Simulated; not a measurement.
# Os2As4, r2SCAN: a self-consistent calculation at fixed positions

Program: an electronic-structure code (development build), plane waves with its own PAW datasets. The cell is disordered. It was generated, and needn't be a real material.

## Input

Lengths are in Å, energies in eV and positions fractional. Keys for the starting density, mixing and convergence are left out.

```yaml
crystal:
  lattice:
    - [4.790202, -0.26096, 0.255749]
    - [-0.201245, 5.018323, 0.247312]
    - [0.910579, -0.748267, 4.350897]
  atoms:
    - { symbol: Os, position: [0.737187, 0.411708, 0.114576] }
    - { symbol: Os, position: [0.120846, 0.025715, 0.78087] }
    - { symbol: As, position: [0.112578, 0.547188, 0.447041] }
    - { symbol: As, position: [0.325605, 0.530621, 0.879361] }
    - { symbol: As, position: [0.398244, 0.964195, 0.192418] }
    - { symbol: As, position: [0.844152, 0.91414, 0.346053] }
kpoints:
  mp_grid: { grid: [4, 4, 4], shift: [0.5, 0.5, 0.0] }
magnetization:
  spin_polarized: false
scf:
  occupations: { method: fermi_dirac, width: 0.0362 }
  lower_state_search: "off"
hamiltonian:
  pseudopotentials: { kind: paw }
  xc: r2scan
basis:
  ecutwfc: 500
```

## Result

- Free energy: -42247.2148 eV per cell, -7041.2025 eV per atom (its zero depends on the PAW datasets)
- Energy extrapolated to zero smearing: -42247.2034 eV per cell
- Valence electrons: 92
- k-points at the start of the run: 32
- Spin: not polarised

Electrons near each atom are the smooth valence density's integral over a sphere (radii in Å: Os 1.40, As 1.40). The spheres may overlap, only waves up to 11 Å⁻¹ are summed, and the values aren't ionic charges.

| Atom | Electrons |
|---|---|
| Os 1 | 14.73 |
| Os 2 | 14.85 |
| As 3 | 14.34 |
| As 4 | 14.32 |
| As 5 | 14.41 |
| As 6 | 14.32 |

Long-wave Fourier components of the smooth valence density, as the integral over the cell of the density times exp(-iG·r), in electrons:

| h k l | d, Å | Re | Im |
|---|---|---|---|
| 0 1 0 | 4.979 | 0.46 | 6.54 |
| 1 0 0 | 4.628 | 8.72 | -12.2 |
| 0 0 1 | 4.326 | 6.13 | -12.9 |
| 1 0 1 | 3.656 | 2.66 | 3.90 |
| 1 -1 0 | 3.498 | -3.24 | -0.06 |
| 0 1 -1 | 3.453 | -8.63 | -2.44 |
| 1 1 0 | 3.291 | 6.42 | 3.89 |
| 1 -1 1 | 3.163 | -5.41 | 8.81 |
| 0 1 1 | 3.106 | 0.64 | -13.4 |
| 1 0 -1 | 2.823 | -31.5 | -5.54 |
| 1 1 1 | 2.770 | 11.9 | -3.67 |
| 1 1 -1 | 2.491 | 9.76 | -26.5 |
| 0 2 0 | 2.489 | 37.5 | 7.56 |
| 1 -1 -1 | 2.423 | 5.69 | -19.0 |

This state isn't known to be the ground state.
